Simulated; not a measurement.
# K2NaAsF5Mo, r2SCAN: a self-consistent calculation at fixed positions

Program: an electronic-structure code (development build), plane waves with its own PAW datasets. The cell is a crystal's, with a point defect. It was generated, and needn't be a real material.

## Input

Lengths are in Å, energies in eV and positions fractional. Keys for the starting density, mixing and convergence are left out.

```yaml
crystal:
  lattice:
    - [-0.133502, 4.406341, 4.227518]
    - [4.347984, -0.060533, 4.154549]
    - [4.41863, 4.404018, -0.131179]
  atoms:
    - { symbol: K, position: [0.272429, 0.255145, 0.222987] }
    - { symbol: K, position: [0.76038, 0.722965, 0.729502] }
    - { symbol: Na, position: [0.474527, 0.520629, 0.540941] }
    - { symbol: As, position: [0.780578, 0.271696, 0.215611] }
    - { symbol: F, position: [0.213621, 0.813504, 0.22813] }
    - { symbol: F, position: [0.217918, 0.738033, 0.752435] }
    - { symbol: F, position: [0.759311, 0.206672, 0.778161] }
    - { symbol: F, position: [0.220379, 0.264085, 0.77084] }
    - { symbol: F, position: [0.782945, 0.724604, 0.234011] }
    - { symbol: Mo, position: [0.00605, 0.989676, 0.979867] }
kpoints:
  mp_grid: { grid: [4, 4, 4], shift: [0.0, 0.0, 0.5] }
magnetization:
  spin_polarized: false
scf:
  occupations: { method: gaussian, width: 0.015 }
  lower_state_search: "off"
hamiltonian:
  pseudopotentials: { kind: paw }
  xc: r2scan
total_charge: -2
basis:
  ecutwfc: 500
```

## Result

- Free energy: -18444.8343 eV per cell, -1844.4834 eV per atom (its zero depends on the PAW datasets)
- Energy extrapolated to zero smearing: -18444.8330 eV per cell
- Valence electrons: 93
- k-points at the start of the run: 32
- Spin: not polarised

Electrons near each atom are the smooth valence density's integral over a sphere (radii in Å: K 1.40, Na 1.40, As 1.40, F 0.96, Mo 1.40). The spheres may overlap, only waves up to 11 Å⁻¹ are summed, and the values aren't ionic charges.

| Atom | Electrons |
|---|---|
| K 1 | 7.92 |
| K 2 | 7.91 |
| Na 3 | 8.82 |
| As 4 | 14.60 |
| F 5 | 6.78 |
| F 6 | 6.80 |
| F 7 | 6.79 |
| F 8 | 6.78 |
| F 9 | 6.77 |
| Mo 10 | 13.17 |

Long-wave Fourier components of the smooth valence density, as its integral over the cell times exp(-iG·r), in electrons:

| h k l | d, Å | Re | Im |
|---|---|---|---|
| 1 0 0 | 5.134 | 11.0 | 5.13 |
| 0 0 1 | 5.134 | 10.2 | -3.11 |
| 0 1 0 | 5.020 | 2.26 | -5.34 |
| 1 1 1 | 4.929 | 0.70 | -3.28 |
| 0 1 1 | 4.446 | 10.3 | -5.91 |
| 1 0 1 | 4.435 | 24.2 | -0.04 |
| 1 1 0 | 4.253 | 22.6 | -1.30 |
| 1 -1 0 | 3.163 | 9.56 | -2.73 |
| 1 0 -1 | 3.148 | 9.55 | 2.92 |
| 1 1 2 | 3.117 | 7.88 | -0.63 |
| 0 1 -1 | 3.091 | 19.1 | -3.67 |
| 2 1 1 | 3.048 | 17.3 | -0.84 |
| 1 2 1 | 3.003 | 7.88 | 0.66 |
| 1 -1 -1 | 2.713 | 5.24 | -8.17 |

This state isn't known to be the ground state.
